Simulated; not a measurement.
# YAs, PBEsol: a self-consistent calculation at fixed positions

Program: an electronic-structure code (development build), plane waves with its own PAW datasets. The cell is a known structure type with other elements put in, at an estimated volume. It was generated, and needn't be a real material.

## Input

Lengths are in Å, energies in eV and positions fractional. Keys for the starting density, mixing and convergence are left out.

```yaml
crystal:
  lattice:
    - [0.0, 2.924726, 2.924726]
    - [2.924726, 0.0, 2.924726]
    - [2.924726, 2.924726, 0.0]
  atoms:
    - { symbol: "Y", position: [0.0, 0.0, 0.0] }
    - { symbol: As, position: [0.5, 0.5, 0.5] }
kpoints:
  mp_grid: { grid: [5, 5, 5], shift: [0.0, 0.0, 0.0] }
magnetization:
  spin_polarized: false
scf:
  occupations: { method: fermi_dirac }
  lower_state_search: "off"
hamiltonian:
  pseudopotentials: { kind: paw }
  xc: pbesol
basis:
  ecutwfc: 420
```

## Result

- Free energy: -8611.2402 eV per cell, -4305.6201 eV per atom (its zero depends on the PAW datasets)
- Energy extrapolated to zero smearing: -8611.2339 eV per cell
- Valence electrons: 26
- k-points at the start of the run: 10
- Spin: not polarised

Electrons near each atom are the smooth valence density's integral over a sphere (radii in Å: Y 1.40, As 1.40). The spheres may overlap, only waves up to 11 Å⁻¹ are summed, and the values aren't ionic charges.

| Atom | Electrons |
|---|---|
| Y 1 | 8.84 |
| As 2 | 14.22 |

Long-wave Fourier components of the smooth valence density, as its integral over the cell times exp(-iG·r), in electrons:

| h k l | d, Å | Re | Im |
|---|---|---|---|
| 0 0 1 | 3.377 | -4.99 | 0.00 |
| 0 1 0 | 3.377 | -4.99 | 0.00 |
| 1 0 0 | 3.377 | -4.99 | 0.00 |
| 1 1 1 | 3.377 | -4.99 | 0.00 |
| 0 1 1 | 2.925 | 15.0 | 0.00 |
| 1 0 1 | 2.925 | 15.0 | 0.00 |
| 1 1 0 | 2.925 | 15.0 | 0.00 |
| 0 1 -1 | 2.068 | 10.4 | 0.00 |
| 1 0 -1 | 2.068 | 10.4 | 0.00 |
| 1 1 2 | 2.068 | 10.4 | 0.00 |
| 1 2 1 | 2.068 | 10.4 | 0.00 |
| 1 -1 0 | 2.068 | 10.4 | 0.00 |
| 2 1 1 | 2.068 | 10.4 | 0.00 |
| 0 1 2 | 1.764 | -4.01 | 0.00 |

This state isn't known to be the ground state.
